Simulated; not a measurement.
# K4Cd2Sb4, a composed functional: a self-consistent calculation at fixed positions

Program: an electronic-structure code (development build), plane waves with its own PAW datasets. The cell is a known structure type with other elements put in, at an estimated volume. It was generated, and needn't be a real material.

## Input

Lengths are in Å, energies in eV and positions fractional. Keys for the starting density, mixing and convergence are left out.

```yaml
crystal:
  lattice:
    - [4.794353, 0.0, 0.0]
    - [2.397176, -9.085435, 0.0]
    - [0.0, 0.0, -8.407083]
  atoms:
    - { symbol: K, position: [0.29573, 0.40854, 0.3946] }
    - { symbol: K, position: [0.70427, 0.59146, 0.8946] }
    - { symbol: K, position: [0.46203, 0.07594, 0.72941] }
    - { symbol: K, position: [0.53797, 0.92406, 0.22941] }
    - { symbol: Cd, position: [0.09416, 0.81168, 0.58027] }
    - { symbol: Cd, position: [0.90584, 0.18832, 0.08027] }
    - { symbol: Sb, position: [0.06019, 0.87962, 0.92981] }
    - { symbol: Sb, position: [0.93981, 0.12038, 0.42981] }
    - { symbol: Sb, position: [0.329, 0.342, 0.99993] }
    - { symbol: Sb, position: [0.671, 0.658, 0.49993] }
kpoints:
  mp_grid: { grid: [4, 2, 2], shift: [0.0, 0.5, 0.5] }
magnetization:
  spin_polarized: false
scf:
  occupations: { method: fermi_dirac }
  lower_state_search: "off"
hamiltonian:
  pseudopotentials: { kind: paw }
  xc: { exchange: { pbe: 0.46, slater: 0.54 }, correlation: pbe }
basis:
  ecutwfc: 420
```

## Result

- Free energy: -47811.7926 eV per cell, -4781.1793 eV per atom (its zero depends on the PAW datasets)
- Energy extrapolated to zero smearing: -47811.6123 eV per cell
- Valence electrons: 136
- k-points at the start of the run: 4
- Spin: not polarised

Electrons near each atom are the smooth valence density's integral over a sphere (radii in Å: K 1.40, Cd 1.40, Sb 1.40). The spheres may overlap, only waves up to 11 Å⁻¹ are summed, and the values aren't ionic charges.

| Atom | Electrons |
|---|---|
| K 1 | 7.84 |
| K 2 | 7.84 |
| K 3 | 7.86 |
| K 4 | 7.86 |
| Cd 5 | 18.70 |
| Cd 6 | 18.70 |
| Sb 7 | 13.00 |
| Sb 8 | 13.00 |
| Sb 9 | 13.06 |
| Sb 10 | 13.06 |

Long-wave Fourier components of the smooth valence density, as its integral over the cell times exp(-iG·r), in electrons:

| h k l | d, Å | Re | Im |
|---|---|---|---|
| 0 1 0 | 9.085 | 20.3 | 0.00 |
| 0 1 1 | 6.171 | -21.9 | -27.4 |
| 0 1 -1 | 6.171 | 21.9 | -27.4 |
| 1 0 0 | 4.636 | 21.3 | 0.00 |
| 1 1 0 | 4.636 | 21.3 | 0.00 |
| 0 2 0 | 4.543 | -18.5 | 0.00 |
| 0 0 2 | 4.204 | 44.4 | -0.72 |
| 1 0 1 | 4.059 | 7.48 | -1.35 |
| 1 0 -1 | 4.059 | -7.48 | -1.35 |
| 1 1 1 | 4.059 | -7.48 | 1.36 |
| 1 1 -1 | 4.059 | 7.48 | 1.36 |
| 0 2 1 | 3.997 | -2.88 | 12.6 |
| 0 2 -1 | 3.997 | 2.88 | 12.6 |
| 0 1 2 | 3.815 | -8.43 | -10.5 |

This state isn't known to be the ground state.
